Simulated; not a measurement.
# Bi4NaBe2, a composed functional: a self-consistent calculation at fixed positions

Program: an electronic-structure code (development build), plane waves with its own PAW datasets. The cell is a crystal's, with a point defect. It was generated, and needn't be a real material.

## Input

Lengths are in Å, energies in eV and positions fractional. Keys for the starting density, mixing and convergence are left out.

```yaml
crystal:
  lattice:
    - [1.916065, 3.410495, 0.038734]
    - [-2.002938, 3.460652, 0.055172]
    - [-0.022787, -2.11972, 12.410687]
  atoms:
    - { symbol: Bi, position: [0.186827, 0.222809, 0.409596] }
    - { symbol: Bi, position: [0.83366, 0.833986, 0.588902] }
    - { symbol: Bi, position: [0.282742, 0.272722, 0.86416] }
    - { symbol: Bi, position: [0.708694, 0.719869, 0.126371] }
    - { symbol: Na, position: [0.015325, 0.001556, 0.999428] }
    - { symbol: Be, position: [0.4126, 0.458471, 0.279191] }
    - { symbol: Be, position: [0.500099, 0.57334, 0.727652] }
kpoints:
  mp_grid: { grid: [5, 5, 2], shift: [0.5, 0.5, 0.0] }
magnetization:
  spin_polarized: false
scf:
  occupations: { method: fermi_dirac }
  lower_state_search: "off"
hamiltonian:
  pseudopotentials: { kind: paw }
  xc: { exchange: { pbe: 0.68, rpw86: 0.32 }, correlation: pbe }
basis:
  ecutwfc: 420
```

## Result

- Free energy: -51367.6549 eV per cell, -7338.2364 eV per atom (its zero depends on the PAW datasets)
- Energy extrapolated to zero smearing: -51367.5938 eV per cell
- Valence electrons: 73
- k-points at the start of the run: 26
- Spin: not polarised

Electrons near each atom are the smooth valence density's integral over a sphere (radii in Å: Bi 1.40, Na 1.40, Be 1.31). The spheres may overlap, only waves up to 11 Å⁻¹ are summed, and the values aren't ionic charges.

| Atom | Electrons |
|---|---|
| Bi 1 | 12.89 |
| Bi 2 | 12.83 |
| Bi 3 | 12.90 |
| Bi 4 | 12.88 |
| Na 5 | 8.69 |
| Be 6 | 1.50 |
| Be 7 | 1.48 |

Long-wave Fourier components of the smooth valence density, as its integral over the cell times exp(-iG·r), in electrons:

| h k l | d, Å | Re | Im |
|---|---|---|---|
| 0 0 1 | 12.438 | 3.41 | 0.51 |
| 0 0 2 | 6.219 | 14.2 | 0.17 |
| 0 0 3 | 4.146 | -5.45 | -1.43 |
| 0 1 0 | 3.433 | 8.73 | -1.11 |
| 1 1 -1 | 3.411 | 16.6 | -5.33 |
| 1 1 0 | 3.393 | -20.3 | 1.58 |
| 0 1 -1 | 3.371 | -3.49 | -0.72 |
| 1 0 0 | 3.355 | 9.39 | -1.69 |
| 1 0 -1 | 3.309 | -6.04 | -0.57 |
| 0 1 1 | 3.250 | 3.69 | 2.88 |
| 1 1 -2 | 3.194 | -1.63 | 2.97 |
| 1 0 1 | 3.174 | 1.67 | 0.70 |
| 1 1 1 | 3.152 | -4.70 | -2.58 |
| 0 0 4 | 3.110 | -18.8 | -2.09 |

This state isn't known to be the ground state.
